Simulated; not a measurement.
# AlNi, PBE: a self-consistent calculation at fixed positions

Program: an electronic-structure code (development build), plane waves with its own PAW datasets. The cell matches entry 9008802 of the Crystallography Open Database, at 1.003 times its volume per atom.

## Input

Lengths are in Å, energies in eV and positions fractional. Keys for the starting density, mixing and convergence are left out.

```yaml
crystal:
  lattice:
    - [2.884242, 0.0, 0.0]
    - [0.0, 2.884242, 0.0]
    - [0.0, 0.0, 2.884242]
  atoms:
    - { symbol: Al, position: [0.0, 0.0, 0.0] }
    - { symbol: Ni, position: [0.5, 0.5, 0.5] }
kpoints:
  mp_grid: { grid: [6, 6, 6], shift: [0.5, 0.5, 0.5] }
magnetization:
  spin_polarized: false
scf:
  occupations: { method: fermi_dirac }
  lower_state_search: "off"
hamiltonian:
  pseudopotentials: { kind: paw }
  xc: pbe
basis:
  ecutwfc: 420
```

## Result

- Free energy: -6378.5500 eV per cell, -3189.2750 eV per atom (its zero depends on the PAW datasets)
- Energy extrapolated to zero smearing: -6378.5344 eV per cell
- Valence electrons: 21
- k-points at the start of the run: 10
- Spin: not polarised

Electrons near each atom are the smooth valence density's integral over a sphere (radii in Å: Al 1.40, Ni 1.38). The spheres may overlap, only waves up to 11 Å⁻¹ are summed, and the values aren't ionic charges.

| Atom | Electrons |
|---|---|
| Al 1 | 2.48 |
| Ni 2 | 17.90 |

Long-wave Fourier components of the smooth valence density, as its integral over the cell times exp(-iG·r), in electrons:

| h k l | d, Å | Re | Im |
|---|---|---|---|
| 0 0 1 | 2.884 | -12.9 | 0.00 |
| 0 1 0 | 2.884 | -12.9 | 0.00 |
| 1 0 0 | 2.884 | -12.9 | 0.00 |
| 0 1 1 | 2.039 | 10.5 | 0.00 |
| 0 1 -1 | 2.039 | 10.5 | 0.00 |
| 1 0 1 | 2.039 | 10.5 | 0.00 |
| 1 0 -1 | 2.039 | 10.5 | 0.00 |
| 1 1 0 | 2.039 | 10.5 | 0.00 |
| 1 -1 0 | 2.039 | 10.5 | 0.00 |
| 1 1 1 | 1.665 | -8.96 | 0.00 |
| 1 1 -1 | 1.665 | -8.96 | 0.00 |
| 1 -1 1 | 1.665 | -8.96 | 0.00 |
| 1 -1 -1 | 1.665 | -8.96 | 0.00 |
| 0 0 2 | 1.442 | 7.34 | 0.00 |

This state isn't known to be the ground state.
